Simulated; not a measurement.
# V4C4O12, PBE +U: a self-consistent calculation at fixed positions

Program: an electronic-structure code (development build), plane waves with its own PAW datasets. The cell is a known structure type with other elements put in, at an estimated volume. It was generated, and needn't be a real material.

## Input

Lengths are in Å, energies in eV and positions fractional. Keys for the starting density, mixing and convergence are left out.

```yaml
crystal:
  lattice:
    - [0.0, 7.93343593, 0.0]
    - [4.58037309, 0.0, 0.0]
    - [0.0, -2.64447496, 5.05624548]
  atoms:
    - { symbol: V, position: [0.0, 0.0, 0.0], spin: 2.0 }
    - { symbol: V, position: [0.5, 0.5, 0.0], spin: 2.0 }
    - { symbol: V, position: [0.0, 0.5, 0.5], spin: -2.0 }
    - { symbol: V, position: [0.5, 0.0, 0.5], spin: -2.0 }
    - { symbol: C, position: [0.25, 0.0, 0.75] }
    - { symbol: C, position: [0.75, 0.5, 0.75] }
    - { symbol: C, position: [0.25, 0.5, 0.25] }
    - { symbol: C, position: [0.75, 0.0, 0.25] }
    - { symbol: O, position: [0.25, 0.26, 0.75] }
    - { symbol: O, position: [0.75, 0.76, 0.75] }
    - { symbol: O, position: [0.38, 0.87, 0.75] }
    - { symbol: O, position: [0.88, 0.37, 0.75] }
    - { symbol: O, position: [0.12, 0.87, 0.75] }
    - { symbol: O, position: [0.62, 0.37, 0.75] }
    - { symbol: O, position: [0.25, 0.24, 0.25] }
    - { symbol: O, position: [0.75, 0.74, 0.25] }
    - { symbol: O, position: [0.12, 0.63, 0.25] }
    - { symbol: O, position: [0.62, 0.13, 0.25] }
    - { symbol: O, position: [0.38, 0.63, 0.25] }
    - { symbol: O, position: [0.88, 0.13, 0.25] }
kpoints:
  mp_grid: { grid: [3, 4, 4], shift: [0.0, 0.5, 0.0] }
magnetization:
  spin_polarized: true
scf:
  occupations: { method: fermi_dirac }
hamiltonian:
  pseudopotentials: { kind: paw }
  xc: pbe
  hubbard:
    projectors: all-electron-ortho-atomic
    sites:
      - { species: V, l: d, u_eff: 6.69 }
      - { species: O, l: p, u_eff: 4.63 }
basis:
  ecutwfc: 420
```

## Result

- Free energy: -19428.7620 eV per cell, -971.4381 eV per atom (its zero depends on the PAW datasets)
- Energy extrapolated to zero smearing: -19428.7620 eV per cell
- Valence electrons: 140
- k-points at the start of the run: 24
- Spin: collinear
- Total spin moment of the cell: about 0.0 μB

Electrons near each atom are the smooth valence density's integral over a sphere (radii in Å: V 1.40, C 1.06, O 0.95). The spheres may overlap, only waves up to 11 Å⁻¹ are summed, and the values aren't ionic charges. The spin moments are the program's own, from other spheres that don't overlap.

| Atom | Electrons | Spin moment, μB |
|---|---|---|
| V 1 | 12.14 | 2.30 |
| V 2 | 12.14 | 2.30 |
| V 3 | 12.14 | -2.30 |
| V 4 | 12.14 | -2.30 |
| C 5 | 7.24 | 0.00 |
| C 6 | 7.24 | 0.00 |
| C 7 | 7.24 | 0.00 |
| C 8 | 7.24 | 0.00 |
| O 9 | 6.25 | 0.00 |
| O 10 | 6.25 | 0.00 |
| O 11 | 6.25 | 0.00 |
| O 12 | 6.25 | 0.00 |
| O 13 | 6.25 | 0.00 |
| O 14 | 6.25 | 0.00 |
| O 15 | 6.25 | 0.00 |
| O 16 | 6.25 | 0.00 |
| O 17 | 6.25 | 0.00 |
| O 18 | 6.25 | 0.00 |
| O 19 | 6.25 | 0.00 |
| O 20 | 6.25 | 0.00 |

Long-wave Fourier components of the smooth valence density, as its integral over the cell times exp(-iG·r), in electrons:

| h k l | d, Å | Re | Im |
|---|---|---|---|
| 2 0 0 | 3.515 | 10.4 | 0.00 |
| 1 1 -1 | 3.515 | 10.4 | 0.00 |
| 1 -1 -1 | 3.515 | 10.4 | 0.00 |
| 1 1 1 | 2.741 | 53.3 | 0.00 |
| 1 -1 1 | 2.741 | 53.3 | 0.00 |
| 2 0 -2 | 2.741 | 53.3 | 0.00 |
| 0 0 2 | 2.528 | -25.5 | 0.00 |
| 0 2 0 | 2.290 | 15.9 | 0.00 |
| 3 1 -1 | 2.290 | 15.9 | 0.00 |
| 3 -1 -1 | 2.290 | 15.9 | 0.00 |
| 3 1 0 | 2.086 | 27.8 | 0.00 |
| 3 -1 0 | 2.086 | -27.8 | 0.00 |
| 0 2 1 | 2.086 | -27.8 | 0.00 |
| 0 2 -1 | 2.086 | 27.8 | 0.00 |

This state isn't known to be the ground state.
